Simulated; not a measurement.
# Mo4S8Ga, PBE: a self-consistent calculation at fixed positions

Program: an electronic-structure code (development build), plane waves with its own PAW datasets. The cell is strained, with displaced atoms. It was generated, and needn't be a real material.

## Input

Lengths are in Å, energies in eV and positions fractional. Keys for the starting density, mixing and convergence are left out.

```yaml
crystal:
  lattice:
    - [0.071751, 4.836156, 4.934086]
    - [4.869947, 0.027236, 4.978601]
    - [4.995961, 5.006685, -0.098777]
  atoms:
    - { symbol: Mo, position: [0.389367, 0.394526, 0.405613] }
    - { symbol: Mo, position: [0.810633, 0.392945, 0.397621] }
    - { symbol: Mo, position: [0.398171, 0.401189, 0.809242] }
    - { symbol: Mo, position: [0.398148, 0.801548, 0.393004] }
    - { symbol: S, position: [0.635507, 0.627169, 0.633156] }
    - { symbol: S, position: [0.089605, 0.638552, 0.642251] }
    - { symbol: S, position: [0.625813, 0.634999, 0.095922] }
    - { symbol: S, position: [0.6358, 0.101269, 0.632883] }
    - { symbol: S, position: [0.134652, 0.128119, 0.134012] }
    - { symbol: S, position: [0.6098, 0.126163, 0.135629] }
    - { symbol: S, position: [0.141009, 0.139206, 0.596323] }
    - { symbol: S, position: [0.131338, 0.58735, 0.141493] }
    - { symbol: Ga, position: [0.004803, 0.991639, 0.994559] }
kpoints:
  mp_grid: { grid: [3, 3, 3], shift: [0.5, 0.5, 0.5] }
magnetization:
  spin_polarized: false
scf:
  occupations: { method: fermi_dirac }
  lower_state_search: "off"
hamiltonian:
  pseudopotentials: { kind: paw }
  xc: pbe
basis:
  ecutwfc: 420
```

## Result

- Free energy: -30833.5727 eV per cell, -2371.8133 eV per atom (its zero depends on the PAW datasets)
- Energy extrapolated to zero smearing: -30833.4657 eV per cell
- Valence electrons: 117
- k-points at the start of the run: 14
- Spin: not polarised

Electrons near each atom are the smooth valence density's integral over a sphere (radii in Å: Mo 1.40, S 1.32, Ga 1.40). The spheres may overlap, only waves up to 11 Å⁻¹ are summed, and the values aren't ionic charges.

| Atom | Electrons |
|---|---|
| Mo 1 | 12.79 |
| Mo 2 | 12.81 |
| Mo 3 | 12.78 |
| Mo 4 | 12.79 |
| S 5 | 5.55 |
| S 6 | 5.50 |
| S 7 | 5.46 |
| S 8 | 5.54 |
| S 9 | 5.39 |
| S 10 | 5.40 |
| S 11 | 5.40 |
| S 12 | 5.42 |
| Ga 13 | 12.33 |

Long-wave Fourier components of the smooth valence density, as the integral over the cell of the density times exp(-iG·r), in electrons:

| h k l | d, Å | Re | Im |
|---|---|---|---|
| 0 0 1 | 5.852 | -12.6 | -9.59 |
| 1 1 1 | 5.700 | -12.2 | 10.2 |
| 0 1 0 | 5.654 | -12.7 | -9.64 |
| 1 0 0 | 5.587 | -11.6 | -10.4 |
| 1 1 0 | 5.004 | 19.4 | 0.43 |
| 1 0 1 | 4.903 | 18.7 | 0.03 |
| 0 1 1 | 4.894 | 19.9 | 1.04 |
| 0 1 -1 | 3.553 | 13.1 | 1.54 |
| 1 1 2 | 3.535 | 12.7 | 1.57 |
| 1 0 -1 | 3.517 | 12.7 | 0.12 |
| 1 2 1 | 3.481 | 13.0 | -1.12 |
| 2 1 1 | 3.453 | 12.2 | 0.09 |
| 1 -1 0 | 3.396 | 12.6 | 0.44 |
| 1 1 -1 | 3.050 | 16.7 | 9.67 |

This state isn't known to be the ground state.
